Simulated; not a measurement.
# H3CaNi, r2SCAN: a self-consistent calculation at fixed positions

Program: an electronic-structure code (development build), plane waves with its own PAW datasets. The cell is strained, with displaced atoms. It was generated, and needn't be a real material.

## Input

Lengths are in Å, energies in eV and positions fractional. Keys for the starting density, mixing and convergence are left out.

```yaml
crystal:
  lattice:
    - [3.536872, -0.022918, 0.014727]
    - [-0.022918, 3.510428, 0.003797]
    - [0.014727, 0.003797, 3.559229]
  atoms:
    - { symbol: H, position: [0.495972, 0.005696, 0.990498] }
    - { symbol: H, position: [0.988395, 0.540476, 0.035074] }
    - { symbol: H, position: [0.02743, 0.992582, 0.459482] }
    - { symbol: Ca, position: [0.500327, 0.499121, 0.541803] }
    - { symbol: Ni, position: [0.030281, 0.026886, 0.967512] }
kpoints:
  mp_grid: { grid: [5, 5, 5], shift: [0.0, 0.0, 0.0] }
magnetization:
  spin_polarized: false
scf:
  occupations: { method: tetrahedron }
  lower_state_search: "off"
hamiltonian:
  pseudopotentials: { kind: paw }
  xc: r2scan
basis:
  ecutwfc: 500
```

## Result

- Free energy: -7717.0283 eV per cell, -1543.4057 eV per atom (its zero depends on the PAW datasets)
- Valence electrons: 31
- k-points at the start of the run: 63
- Spin: not polarised

Electrons near each atom are the smooth valence density's integral over a sphere (radii in Å: H 0.66, Ca 1.40, Ni 1.38). The spheres may overlap, only waves up to 11 Å⁻¹ are summed, and the values aren't ionic charges.

| Atom | Electrons |
|---|---|
| H 1 | 0.70 |
| H 2 | 0.68 |
| H 3 | 0.68 |
| Ca 4 | 8.53 |
| Ni 5 | 17.99 |

Long-wave Fourier components of the smooth valence density, as its integral over the cell times exp(-iG·r), in electrons:

| h k l | d, Å | Re | Im |
|---|---|---|---|
| 0 0 1 | 3.559 | 9.01 | 4.37 |
| 1 0 0 | 3.537 | 8.80 | -2.89 |
| 0 1 0 | 3.510 | 8.89 | -2.31 |
| 1 0 1 | 2.519 | 16.4 | -1.27 |
| 1 -1 0 | 2.508 | 16.5 | -0.68 |
| 0 1 1 | 2.502 | 16.4 | -0.65 |
| 1 0 -1 | 2.498 | 15.4 | -3.10 |
| 0 1 -1 | 2.496 | 15.5 | -3.17 |
| 1 1 0 | 2.475 | 15.6 | -4.28 |
| 1 -1 1 | 2.054 | 5.52 | 2.80 |
| 1 -1 -1 | 2.046 | 5.51 | -3.37 |
| 1 1 1 | 2.039 | 5.58 | -0.61 |
| 1 1 -1 | 2.025 | 4.05 | -6.42 |
| 0 0 2 | 1.780 | 12.2 | 2.38 |

This state isn't known to be the ground state.
